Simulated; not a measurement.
# YbN, RPBE: a self-consistent calculation at fixed positions

Program: an electronic-structure code (development build), plane waves with its own PAW datasets. The cell matches entry 9008771 of the Crystallography Open Database, at 0.992 times its volume per atom.

## Input

Lengths are in Å, energies in eV and positions fractional. Keys for the starting density, mixing and convergence are left out.

```yaml
crystal:
  lattice:
    - [0.0, 2.386397, 2.386397]
    - [2.386397, 0.0, 2.386397]
    - [2.386397, 2.386397, 0.0]
  atoms:
    - { symbol: Yb, position: [0.0, 0.0, 0.0] }
    - { symbol: "N", position: [0.5, 0.5, 0.5] }
kpoints:
  mp_grid: { grid: [6, 6, 6], shift: [0.0, 0.0, 0.0] }
magnetization:
  spin_polarized: false
scf:
  occupations: { method: methfessel_paxton, width: 0.0109 }
  lower_state_search: "off"
hamiltonian:
  pseudopotentials: { kind: paw }
  xc: rpbe
basis:
  ecutwfc: 420
```

## Result

- Free energy: -14194.8322 eV per cell, -7097.4161 eV per atom (its zero depends on the PAW datasets)
- Energy extrapolated to zero smearing: -14194.8322 eV per cell
- Valence electrons: 29
- k-points at the start of the run: 16
- Spin: not polarised

Electrons near each atom are the smooth valence density's integral over a sphere (radii in Å: Yb 1.40, N 1.02). The spheres may overlap, only waves up to 11 Å⁻¹ are summed, and the values aren't ionic charges.

| Atom | Electrons |
|---|---|
| Yb 1 | 22.26 |
| N 2 | 4.84 |

Long-wave Fourier components of the smooth valence density, as its integral over the cell times exp(-iG·r), in electrons:

| h k l | d, Å | Re | Im |
|---|---|---|---|
| 0 0 1 | 2.756 | 12.3 | 0.00 |
| 0 1 0 | 2.756 | 12.3 | 0.00 |
| 1 0 0 | 2.756 | 12.3 | 0.00 |
| 1 1 1 | 2.756 | 12.3 | 0.00 |
| 0 1 1 | 2.386 | 16.7 | 0.00 |
| 1 0 1 | 2.386 | 16.7 | 0.00 |
| 1 1 0 | 2.386 | 16.7 | 0.00 |
| 0 1 -1 | 1.687 | 10.9 | 0.00 |
| 1 0 -1 | 1.687 | 10.9 | 0.00 |
| 1 1 2 | 1.687 | 10.9 | 0.00 |
| 1 -1 0 | 1.687 | 10.9 | 0.00 |
| 1 2 1 | 1.687 | 10.9 | 0.00 |
| 2 1 1 | 1.687 | 10.9 | 0.00 |
| 0 1 2 | 1.439 | 6.48 | 0.00 |

This state isn't known to be the ground state.
